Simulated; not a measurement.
# Zn2Cs2Y2S6, a composed functional: a self-consistent calculation at fixed positions

Program: an electronic-structure code (development build), plane waves with its own PAW datasets. The cell is a known structure type with other elements put in, then strained and with its atoms displaced. It was generated, and needn't be a real material.

## Input

Lengths are in Å, energies in eV and positions fractional. Keys for the starting density, mixing and convergence are left out.

```yaml
crystal:
  lattice:
    - [4.035982, 0.057468, 0.089441]
    - [1.910209, -7.197392, 0.203768]
    - [-0.232932, 0.220853, -10.167047]
  atoms:
    - { symbol: Zn, position: [0.4684, 0.101992, 0.748231] }
    - { symbol: Zn, position: [0.538624, 0.906718, 0.243104] }
    - { symbol: Cs, position: [0.723466, 0.510494, 0.744889] }
    - { symbol: Cs, position: [0.269146, 0.483101, 0.253913] }
    - { symbol: "Y", position: [0.001648, 0.004436, 0.000294] }
    - { symbol: "Y", position: [0.998547, 0.992834, 0.496996] }
    - { symbol: S, position: [0.378869, 0.250112, 0.961866] }
    - { symbol: S, position: [0.627647, 0.769794, 0.452507] }
    - { symbol: S, position: [0.614901, 0.763236, 0.040957] }
    - { symbol: S, position: [0.365425, 0.239916, 0.54462] }
    - { symbol: S, position: [0.043152, 0.886294, 0.751417] }
    - { symbol: S, position: [0.93356, 0.111693, 0.244129] }
kpoints:
  mp_grid: { grid: [5, 3, 2], shift: [0.0, 0.5, 0.0] }
magnetization:
  spin_polarized: false
scf:
  occupations: { method: cold, width: 0.0626 }
  lower_state_search: "off"
hamiltonian:
  pseudopotentials: { kind: paw }
  xc: { exchange: r2scan, correlation: pbe }
basis:
  ecutwfc: 500
```

## Result

- Free energy: -31195.9183 eV per cell, -2599.6599 eV per atom (its zero depends on the PAW datasets)
- Energy extrapolated to zero smearing: -31195.9183 eV per cell
- Valence electrons: 100
- k-points at the start of the run: 16
- Spin: not polarised

Electrons near each atom are the smooth valence density's integral over a sphere (radii in Å: Zn 1.40, Cs 1.40, Y 1.40, S 1.32). The spheres may overlap, only waves up to 11 Å⁻¹ are summed, and the values aren't ionic charges.

| Atom | Electrons |
|---|---|
| Zn 1 | 11.28 |
| Zn 2 | 11.38 |
| Cs 3 | 6.73 |
| Cs 4 | 6.73 |
| Y 5 | 8.90 |
| Y 6 | 8.90 |
| S 7 | 5.42 |
| S 8 | 5.50 |
| S 9 | 5.47 |
| S 10 | 5.46 |
| S 11 | 5.46 |
| S 12 | 5.50 |

Long-wave Fourier components of the smooth valence density, as its integral over the cell times exp(-iG·r), in electrons:

| h k l | d, Å | Re | Im |
|---|---|---|---|
| 0 0 1 | 10.152 | 0.34 | -0.38 |
| 0 1 0 | 7.218 | 31.7 | -0.64 |
| 0 1 -1 | 6.011 | -9.70 | 0.42 |
| 0 1 1 | 5.763 | 10.3 | -1.12 |
| 0 0 2 | 5.076 | -9.40 | -1.21 |
| 0 1 -2 | 4.242 | 3.44 | 1.29 |
| 0 1 2 | 4.067 | 2.16 | -0.24 |
| 1 0 0 | 3.914 | -10.1 | 0.68 |
| 1 1 0 | 3.852 | -8.00 | 1.73 |
| 1 0 -1 | 3.693 | -1.42 | 0.10 |
| 1 1 -1 | 3.671 | 4.20 | -1.20 |
| 1 0 1 | 3.613 | 0.39 | -0.09 |
| 0 2 0 | 3.609 | 14.1 | 1.23 |
| 1 1 1 | 3.537 | -3.42 | -0.20 |

This state isn't known to be the ground state.
